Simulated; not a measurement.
# Cu4Sr2O6, PBE +U: a self-consistent calculation at fixed positions

Program: an electronic-structure code (development build), plane waves with its own PAW datasets. The cell matches entry 4124614 of the Crystallography Open Database, at 1.001 times its volume per atom.

## Input

Lengths are in Å, energies in eV and positions fractional. Keys for the starting density, mixing and convergence are left out.

```yaml
crystal:
  lattice:
    - [3.88508707, 0.0, 0.0]
    - [0.0, 10.62508734, 0.0]
    - [0.0, 0.0, 3.28060902]
  atoms:
    - { symbol: Cu, position: [0.75, 0.0711, 0.2456], spin: 1.0 }
    - { symbol: Cu, position: [0.75, 0.4289, 0.2456], spin: 1.0 }
    - { symbol: Cu, position: [0.25, 0.9289, 0.7544], spin: 1.0 }
    - { symbol: Cu, position: [0.25, 0.5711, 0.7544], spin: 1.0 }
    - { symbol: Sr, position: [0.25, 0.25, 0.753], spin: 0.0 }
    - { symbol: Sr, position: [0.75, 0.75, 0.247], spin: 0.0 }
    - { symbol: O, position: [0.25, 0.0698, 0.24], spin: 0.0 }
    - { symbol: O, position: [0.25, 0.4302, 0.24], spin: 0.0 }
    - { symbol: O, position: [0.75, 0.9302, 0.76], spin: 0.0 }
    - { symbol: O, position: [0.75, 0.5698, 0.76], spin: 0.0 }
    - { symbol: O, position: [0.75, 0.25, 0.5095], spin: 0.0 }
    - { symbol: O, position: [0.25, 0.75, 0.4905], spin: 0.0 }
kpoints:
  mp_grid: { grid: [5, 2, 6], shift: [0.0, 0.0, 0.5] }
magnetization:
  spin_polarized: true
scf:
  occupations: { method: fermi_dirac, width: 0.0144 }
hamiltonian:
  pseudopotentials: { kind: paw }
  xc: pbe
  hubbard:
    projectors: atomic
    sites:
      - { species: Cu, l: d, u_eff: 3.12 }
      - { species: O, l: p, u_eff: 4.12 }
basis:
  ecutwfc: 420
```

## Result

- Free energy: -36982.9862 eV per cell, -3081.9155 eV per atom (its zero depends on the PAW datasets)
- Energy extrapolated to zero smearing: -36982.9850 eV per cell
- Valence electrons: 132
- k-points at the start of the run: 18
- Spin: collinear
- Total spin moment of the cell: about 3.1 μB

Electrons near each atom are the smooth valence density's integral over a sphere (radii in Å: Cu 1.40, Sr 1.40, O 0.95). The spheres may overlap, only waves up to 11 Å⁻¹ are summed, and the values aren't ionic charges. The spin moments are the program's own, from other spheres that don't overlap.

| Atom | Electrons | Spin moment, μB |
|---|---|---|
| Cu 1 | 18.77 | 0.53 |
| Cu 2 | 18.77 | 0.53 |
| Cu 3 | 18.77 | 0.53 |
| Cu 4 | 18.77 | 0.53 |
| Sr 5 | 8.56 | 0.00 |
| Sr 6 | 8.56 | 0.00 |
| O 7 | 5.73 | 0.15 |
| O 8 | 5.73 | 0.15 |
| O 9 | 5.73 | 0.15 |
| O 10 | 5.73 | 0.15 |
| O 11 | 5.79 | 0.15 |
| O 12 | 5.79 | 0.15 |

Long-wave Fourier components of the smooth valence density, as its integral over the cell times exp(-iG·r), in electrons:

| h k l | d, Å | Re | Im |
|---|---|---|---|
| 0 2 0 | 5.312 | 30.9 | 0.00 |
| 1 1 0 | 3.649 | 16.9 | 0.00 |
| 1 -1 0 | 3.649 | -16.9 | 0.00 |
| 0 0 1 | 3.281 | -6.53 | 0.00 |
| 0 1 1 | 3.135 | -22.8 | 0.00 |
| 0 1 -1 | 3.135 | 22.8 | 0.00 |
| 0 2 1 | 2.791 | 10.1 | 0.00 |
| 0 2 -1 | 2.791 | 10.1 | 0.00 |
| 0 4 0 | 2.656 | 1.77 | 0.00 |
| 1 3 0 | 2.617 | 36.4 | 0.00 |
| 1 -3 0 | 2.617 | -36.4 | 0.00 |
| 1 0 1 | 2.506 | 44.0 | 0.00 |
| 1 0 -1 | 2.506 | -44.0 | 0.00 |
| 1 1 1 | 2.440 | -7.65 | 0.00 |

This state isn't known to be the ground state.
